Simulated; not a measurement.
# Ta2Ge2, PBE: a self-consistent calculation at fixed positions

Program: an electronic-structure code (development build), plane waves with its own PAW datasets. The cell is a known structure type with other elements put in, at an estimated volume. It was generated, and needn't be a real material.

## Input

Lengths are in Å, energies in eV and positions fractional. Keys for the starting density, mixing and convergence are left out.

```yaml
crystal:
  lattice:
    - [0.0, 3.391438, 0.0]
    - [3.391438, 0.0, 0.0]
    - [1.695719, 1.695719, -5.803694]
  atoms:
    - { symbol: Ta, position: [0.0, 0.0, 0.0] }
    - { symbol: Ta, position: [0.75, 0.25, 0.5] }
    - { symbol: Ge, position: [0.5, 0.5, 0.0] }
    - { symbol: Ge, position: [0.25, 0.75, 0.5] }
kpoints:
  mp_grid: { grid: [6, 6, 3], shift: [0.0, 0.0, 0.5] }
magnetization:
  spin_polarized: false
scf:
  occupations: { method: fermi_dirac }
  lower_state_search: "off"
hamiltonian:
  pseudopotentials: { kind: paw }
  xc: pbe
basis:
  ecutwfc: 420
```

## Result

- Free energy: -28452.0996 eV per cell, -7113.0249 eV per atom (its zero depends on the PAW datasets)
- Energy extrapolated to zero smearing: -28452.0612 eV per cell
- Valence electrons: 54
- k-points at the start of the run: 34
- Spin: not polarised

Electrons near each atom are the smooth valence density's integral over a sphere (radii in Å: Ta 1.40, Ge 1.40). The spheres may overlap, only waves up to 11 Å⁻¹ are summed, and the values aren't ionic charges.

| Atom | Electrons |
|---|---|
| Ta 1 | 11.55 |
| Ta 2 | 11.55 |
| Ge 3 | 13.69 |
| Ge 4 | 13.69 |

Long-wave Fourier components of the smooth valence density, as its integral over the cell times exp(-iG·r), in electrons:

| h k l | d, Å | Re | Im |
|---|---|---|---|
| 0 1 0 | 3.255 | -2.94 | 2.94 |
| 0 1 1 | 3.255 | -2.94 | -2.94 |
| 1 0 0 | 3.255 | -2.94 | -2.94 |
| 1 0 1 | 3.255 | -2.94 | 2.94 |
| 0 0 2 | 2.902 | 31.9 | 0.00 |
| 0 1 2 | 2.550 | -3.48 | 3.48 |
| 0 1 -1 | 2.550 | -3.49 | -3.49 |
| 1 0 2 | 2.550 | -3.48 | -3.48 |
| 1 0 -1 | 2.550 | -3.49 | 3.49 |
| 1 1 0 | 2.216 | 24.0 | 0.00 |
| 1 1 2 | 2.216 | 24.0 | 0.00 |
| 1 -1 1 | 2.216 | 24.0 | 0.00 |
| 1 -1 -1 | 2.216 | 24.0 | 0.00 |
| 0 1 3 | 1.916 | -3.89 | -3.89 |

This state isn't known to be the ground state.
